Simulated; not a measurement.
# NaCa7F16, PBEsol: a self-consistent calculation at fixed positions

Program: an electronic-structure code (development build), plane waves with its own PAW datasets. The cell is a crystal's, with a point defect. It was generated, and needn't be a real material.

## Input

Lengths are in Å, energies in eV and positions fractional. Keys for the starting density, mixing and convergence are left out.

```yaml
crystal:
  lattice:
    - [0.0, 5.5279567, 5.5279567]
    - [5.5279567, 0.0, 5.5279567]
    - [5.5279567, 5.5279567, 0.0]
  atoms:
    - { symbol: Na, position: [0.0, 0.0, 0.0] }
    - { symbol: Ca, position: [0.0, 0.0, 0.5] }
    - { symbol: Ca, position: [0.0, 0.5, 0.0] }
    - { symbol: Ca, position: [0.0, 0.5, 0.5] }
    - { symbol: Ca, position: [0.5, 0.0, 0.0] }
    - { symbol: Ca, position: [0.5, 0.0, 0.5] }
    - { symbol: Ca, position: [0.5, 0.5, 0.0] }
    - { symbol: Ca, position: [0.5, 0.5, 0.5] }
    - { symbol: F, position: [0.125, 0.125, 0.125], spin: 0.125 }
    - { symbol: F, position: [0.125, 0.125, 0.625], spin: 0.125 }
    - { symbol: F, position: [0.125, 0.625, 0.125], spin: 0.125 }
    - { symbol: F, position: [0.125, 0.625, 0.625] }
    - { symbol: F, position: [0.625, 0.125, 0.125], spin: 0.125 }
    - { symbol: F, position: [0.625, 0.125, 0.625] }
    - { symbol: F, position: [0.625, 0.625, 0.125] }
    - { symbol: F, position: [0.625, 0.625, 0.625] }
    - { symbol: F, position: [0.375, 0.375, 0.375] }
    - { symbol: F, position: [0.375, 0.375, 0.875] }
    - { symbol: F, position: [0.375, 0.875, 0.375] }
    - { symbol: F, position: [0.375, 0.875, 0.875], spin: 0.125 }
    - { symbol: F, position: [0.875, 0.375, 0.375] }
    - { symbol: F, position: [0.875, 0.375, 0.875], spin: 0.125 }
    - { symbol: F, position: [0.875, 0.875, 0.375], spin: 0.125 }
    - { symbol: F, position: [0.875, 0.875, 0.875], spin: 0.125 }
kpoints:
  mp_grid: { grid: [3, 3, 3], shift: [0.0, 0.0, 0.0] }
magnetization:
  spin_polarized: true
scf:
  occupations: { method: fermi_dirac, width: 0.0121 }
hamiltonian:
  pseudopotentials: { kind: paw }
  xc: pbesol
basis:
  ecutwfc: 420
```

## Result

- Free energy: -26881.8378 eV per cell, -1120.0766 eV per atom (its zero depends on the PAW datasets)
- Energy extrapolated to zero smearing: -26881.8331 eV per cell
- Valence electrons: 191
- k-points at the start of the run: 4
- Spin: collinear
- Total spin moment of the cell: about 0.9 μB

Electrons near each atom are the smooth valence density's integral over a sphere (radii in Å: Na 1.40, Ca 1.40, F 0.96). The spheres may overlap, only waves up to 11 Å⁻¹ are summed, and the values aren't ionic charges. The spin moments are the program's own, from other spheres that don't overlap.

| Atom | Electrons | Spin moment, μB |
|---|---|---|
| Na 1 | 8.36 | 0.00 |
| Ca 2 | 8.47 | 0.00 |
| Ca 3 | 8.47 | 0.00 |
| Ca 4 | 8.47 | 0.00 |
| Ca 5 | 8.47 | 0.00 |
| Ca 6 | 8.47 | 0.00 |
| Ca 7 | 8.47 | 0.00 |
| Ca 8 | 8.47 | 0.00 |
| F 9 | 6.67 | 0.09 |
| F 10 | 6.67 | 0.09 |
| F 11 | 6.67 | 0.09 |
| F 12 | 6.70 | 0.03 |
| F 13 | 6.67 | 0.09 |
| F 14 | 6.70 | 0.03 |
| F 15 | 6.70 | 0.03 |
| F 16 | 6.70 | 0.03 |
| F 17 | 6.70 | 0.03 |
| F 18 | 6.70 | 0.03 |
| F 19 | 6.70 | 0.03 |
| F 20 | 6.67 | 0.09 |
| F 21 | 6.70 | 0.03 |
| F 22 | 6.67 | 0.09 |
| F 23 | 6.67 | 0.09 |
| F 24 | 6.67 | 0.09 |

Long-wave Fourier components of the smooth valence density, as its integral over the cell times exp(-iG·r), in electrons:

| h k l | d, Å | Re | Im |
|---|---|---|---|
| 0 0 1 | 6.383 | -0.13 | 0.00 |
| 0 1 0 | 6.383 | -0.13 | 0.00 |
| 1 0 0 | 6.383 | -0.13 | 0.00 |
| 1 1 1 | 6.383 | -0.13 | 0.00 |
| 0 1 1 | 5.528 | 0.03 | 0.00 |
| 1 0 1 | 5.528 | 0.03 | 0.00 |
| 1 1 0 | 5.528 | 0.03 | 0.00 |
| 0 1 -1 | 3.909 | 0.55 | 0.00 |
| 1 0 -1 | 3.909 | 0.55 | 0.00 |
| 1 1 2 | 3.909 | 0.55 | 0.00 |
| 1 -1 0 | 3.909 | 0.55 | 0.00 |
| 1 2 1 | 3.909 | 0.55 | 0.00 |
| 2 1 1 | 3.909 | 0.55 | 0.00 |
| 0 1 2 | 3.333 | 0.86 | 0.00 |

This state isn't known to be the ground state.
